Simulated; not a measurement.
# PdTe, LDA: a self-consistent calculation at fixed positions

Program: an electronic-structure code (development build), plane waves with its own PAW datasets. The cell is a known structure type with other elements put in, at an estimated volume. It was generated, and needn't be a real material.

## Input

Lengths are in Å, energies in eV and positions fractional. Keys for the starting density, mixing and convergence are left out.

```yaml
crystal:
  lattice:
    - [0.0, 2.92841661, 2.92841661]
    - [2.92841661, 0.0, 2.92841661]
    - [2.92841661, 2.92841661, 0.0]
  atoms:
    - { symbol: Pd, position: [0.0, 0.0, 0.0], spin: 1, spin_axis: [1.0, 0.0, 0.0] }
    - { symbol: Te, position: [0.5, 0.5, 0.5] }
kpoints:
  mp_grid: { grid: [5, 5, 5], shift: [0.0, 0.0, 0.0] }
magnetization:
  noncollinear: true
  spin_orbit: false
  spin_spiral: { q: [0.018, 0.06, 0.337] }
scf:
  occupations: { method: cold, width: 0.0195 }
hamiltonian:
  pseudopotentials: { kind: paw }
  xc: lda
basis:
  ecutwfc: 420
```

## Result

- Free energy: -13671.7881 eV per cell, -6835.8940 eV per atom (its zero depends on the PAW datasets)
- Energy extrapolated to zero smearing: -13671.7880 eV per cell
- Valence electrons: 34
- k-points at the start of the run: 63
- Spin: spinor wavefunctions, with every site's spin moment under 0.01 μB

Electrons near each atom are the smooth valence density's integral over a sphere (radii in Å: Pd 1.40, Te 1.40). The spheres may overlap, only waves up to 11 Å⁻¹ are summed, and the values aren't ionic charges.

| Atom | Electrons |
|---|---|
| Pd 1 | 17.08 |
| Te 2 | 13.95 |

Long-wave Fourier components of the smooth valence density, as the integral over the cell of the density times exp(-iG·r), in electrons:

| h k l | d, Å | Re | Im |
|---|---|---|---|
| 0 0 1 | 3.381 | 2.40 | 0.00 |
| 0 1 0 | 3.381 | 2.40 | 0.00 |
| 1 0 0 | 3.381 | 2.40 | 0.00 |
| 1 1 1 | 3.381 | 2.40 | 0.00 |
| 0 1 1 | 2.928 | 20.5 | 0.00 |
| 1 0 1 | 2.928 | 20.5 | 0.00 |
| 1 1 0 | 2.928 | 20.5 | 0.00 |
| 1 2 1 | 2.071 | 14.1 | 0.00 |
| 2 1 1 | 2.071 | 14.1 | 0.00 |
| 0 1 -1 | 2.071 | 14.1 | 0.00 |
| 1 0 -1 | 2.071 | 14.1 | 0.00 |
| 1 1 2 | 2.071 | 14.1 | 0.00 |
| 1 -1 0 | 2.071 | 14.1 | 0.00 |
| 0 1 2 | 1.766 | 0.98 | 0.00 |

This state isn't known to be the ground state.
